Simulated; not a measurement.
# Co8Cr16, a composed functional: a self-consistent calculation at fixed positions

Program: an electronic-structure code (development build), plane waves with its own PAW datasets. The cell is strained, with displaced atoms. It was generated, and needn't be a real material.

## Input

Lengths are in Å, energies in eV and positions fractional. Keys for the starting density, mixing and convergence are left out.

```yaml
crystal:
  lattice:
    - [-3.85533, 4.507164, 8.48029]
    - [3.961748, -4.377348, 8.46859]
    - [3.927989, 4.461706, 0.059059]
  atoms:
    - { symbol: Co, position: [0.997896, 0.993473, 0.994561] }
    - { symbol: Co, position: [0.007932, 0.503556, 0.475667] }
    - { symbol: Co, position: [0.505817, 0.994656, 0.4982] }
    - { symbol: Co, position: [0.491274, 0.504785, 0.995061] }
    - { symbol: Co, position: [0.121241, 0.124137, 0.505543] }
    - { symbol: Co, position: [0.118128, 0.627128, 0.997007] }
    - { symbol: Co, position: [0.624703, 0.125259, 0.005697] }
    - { symbol: Co, position: [0.624514, 0.624046, 0.508096] }
    - { symbol: Cr, position: [0.322637, 0.312272, 0.233572] }
    - { symbol: Cr, position: [0.316461, 0.814478, 0.753798] }
    - { symbol: Cr, position: [0.80639, 0.31123, 0.742182] }
    - { symbol: Cr, position: [0.81332, 0.807809, 0.252062] }
    - { symbol: Cr, position: [0.058945, 0.307043, 0.007188] }
    - { symbol: Cr, position: [0.061136, 0.813992, 0.494013] }
    - { symbol: Cr, position: [0.568172, 0.3037, 0.50492] }
    - { symbol: Cr, position: [0.550096, 0.821107, 0.003405] }
    - { symbol: Cr, position: [0.322477, 0.312831, 0.754037] }
    - { symbol: Cr, position: [0.313696, 0.811479, 0.242577] }
    - { symbol: Cr, position: [0.812671, 0.30565, 0.263017] }
    - { symbol: Cr, position: [0.811374, 0.809707, 0.747087] }
    - { symbol: Cr, position: [0.307121, 0.065893, 0.999798] }
    - { symbol: Cr, position: [0.315978, 0.566867, 0.499992] }
    - { symbol: Cr, position: [0.820904, 0.055442, 0.496872] }
    - { symbol: Cr, position: [0.82144, 0.555945, 0.010153] }
kpoints:
  mp_grid: { grid: [2, 2, 3], shift: [0.0, 0.0, 0.0] }
magnetization:
  spin_polarized: false
scf:
  occupations: { method: fermi_dirac }
  lower_state_search: "off"
hamiltonian:
  pseudopotentials: { kind: paw }
  xc: { exchange: { rpw86: 0.58, pbe: 0.42 }, correlation: pbe }
basis:
  ecutwfc: 420
```

## Result

- Free energy: -95325.5106 eV per cell, -3971.8963 eV per atom (its zero depends on the PAW datasets)
- Energy extrapolated to zero smearing: -95324.0638 eV per cell
- Valence electrons: 360
- k-points at the start of the run: 8
- Spin: not polarised

Electrons near each atom are the smooth valence density's integral over a sphere (radii in Å: Co 1.39, Cr 1.40). The spheres may overlap, only waves up to 11 Å⁻¹ are summed, and the values aren't ionic charges.

| Atom | Electrons |
|---|---|
| Co 1 | 15.77 |
| Co 2 | 15.76 |
| Co 3 | 15.77 |
| Co 4 | 15.77 |
| Co 5 | 15.76 |
| Co 6 | 15.76 |
| Co 7 | 15.78 |
| Co 8 | 15.76 |
| Cr 9 | 12.70 |
| Cr 10 | 12.70 |
| Cr 11 | 12.70 |
| Cr 12 | 12.71 |
| Cr 13 | 12.72 |
| Cr 14 | 12.71 |
| Cr 15 | 12.74 |
| Cr 16 | 12.72 |
| Cr 17 | 12.72 |
| Cr 18 | 12.76 |
| Cr 19 | 12.75 |
| Cr 20 | 12.70 |
| Cr 21 | 12.74 |
| Cr 22 | 12.70 |
| Cr 23 | 12.74 |
| Cr 24 | 12.70 |

Long-wave Fourier components of the smooth valence density, as its integral over the cell times exp(-iG·r), in electrons:

| h k l | d, Å | Re | Im |
|---|---|---|---|
| 1 0 0 | 9.650 | -0.24 | 0.09 |
| 0 1 0 | 9.649 | 2.18 | 1.51 |
| 1 1 0 | 8.473 | 2.46 | 2.60 |
| 0 0 1 | 5.895 | 0.61 | -2.31 |
| 1 -1 0 | 5.869 | -1.83 | 0.05 |
| 1 0 1 | 5.311 | -0.62 | -9.60 |
| 0 1 -1 | 5.253 | -0.21 | -2.39 |
| 2 1 0 | 5.090 | -1.60 | 0.07 |
| 1 2 0 | 5.090 | 1.12 | -3.79 |
| 1 1 1 | 4.885 | -7.84 | -1.53 |
| 0 1 1 | 4.834 | -0.23 | 0.84 |
| 2 0 0 | 4.825 | 0.40 | 10.8 |
| 0 2 0 | 4.824 | -8.03 | 5.78 |
| 1 1 -1 | 4.795 | -9.68 | -9.41 |

This state isn't known to be the ground state.
